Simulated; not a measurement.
# ReO5MgSr2, a composed functional: a self-consistent calculation at fixed positions

Program: an electronic-structure code (development build), plane waves with its own PAW datasets. The cell is a crystal's, with a point defect. It was generated, and needn't be a real material.

## Input

Lengths are in Å, energies in eV and positions fractional. Keys for the starting density, mixing and convergence are left out.

```yaml
crystal:
  lattice:
    - [-0.141253, 5.660233, 0.168132]
    - [5.759508, -0.141253, -0.181514]
    - [2.938208, 2.639925, -3.866495]
  atoms:
    - { symbol: Re, position: [0.000963, 0.010253, 0.995103] }
    - { symbol: O, position: [0.234707, 0.239031, 0.013985] }
    - { symbol: O, position: [0.260673, 0.766546, 0.009041] }
    - { symbol: O, position: [0.745447, 0.742536, 0.997566] }
    - { symbol: Mg, position: [0.492624, 0.464772, 0.011542] }
    - { symbol: O, position: [0.266301, 0.272343, 0.50267] }
    - { symbol: O, position: [0.730864, 0.761187, 0.502998] }
    - { symbol: Sr, position: [0.752312, 0.242683, 0.502866] }
    - { symbol: Sr, position: [0.229754, 0.739475, 0.503172] }
kpoints:
  mp_grid: { grid: [2, 3, 3], shift: [0, 0, 0] }
magnetization:
  spin_polarized: false
scf:
  occupations: { method: fermi_dirac, width: 0.0768 }
hamiltonian:
  pseudopotentials: { kind: paw }
  xc:
    exchange: hjs_pbesol
    correlation: pbesol
    exx: { coeff: 0.159, omega: 0.3 }
basis:
  ecutwfc: 420
```

## Result

The hybrid ran on the mesh above. Its free energy and density were then corrected to a 4×4×5 mesh, by adding the change that a PBEsol run showed between the two meshes.

- Free energy: -22495.2712 eV per cell, -2499.4746 eV per atom (its zero depends on the PAW datasets)
- Valence electrons: 75
- k-points at the start of the run: 10
- Spin: not polarised

Electrons near each atom are the smooth valence density's integral over a sphere (radii in Å: Re 1.40, O 0.95, Mg 1.40, Sr 1.40). The spheres may overlap, only waves up to 11 Å⁻¹ are summed, and the values aren't ionic charges.

| Atom | Electrons |
|---|---|
| Re 1 | 14.10 |
| O 2 | 5.78 |
| O 3 | 5.63 |
| O 4 | 5.66 |
| Mg 5 | 10.01 |
| O 6 | 5.74 |
| O 7 | 5.70 |
| Sr 8 | 8.03 |
| Sr 9 | 8.04 |

Long-wave Fourier components of the smooth valence density, as its integral over the cell times exp(-iG·r), in electrons:

| h k l | d, Å | Re | Im |
|---|---|---|---|
| 0 1 1 | 4.749 | 3.99 | 3.76 |
| 1 0 0 | 4.686 | 2.68 | -5.75 |
| 0 1 0 | 4.472 | 3.03 | 2.89 |
| 1 0 1 | 4.432 | 2.01 | -4.80 |
| 1 -1 0 | 4.125 | 21.2 | 0.37 |
| 1 1 1 | 3.937 | 10.7 | -3.21 |
| 0 0 1 | 3.849 | 11.1 | -0.45 |
| 1 -1 -1 | 2.946 | 19.6 | -1.47 |
| 0 2 1 | 2.873 | 18.3 | 0.99 |
| 2 0 1 | 2.824 | 18.3 | 1.21 |
| 1 1 2 | 2.756 | 9.62 | 0.98 |
| 1 1 0 | 2.749 | 9.58 | 1.25 |
| 1 -1 1 | 2.699 | 17.4 | -2.15 |
| 1 -2 -1 | 2.537 | -1.08 | 6.53 |

This state isn't known to be the ground state.
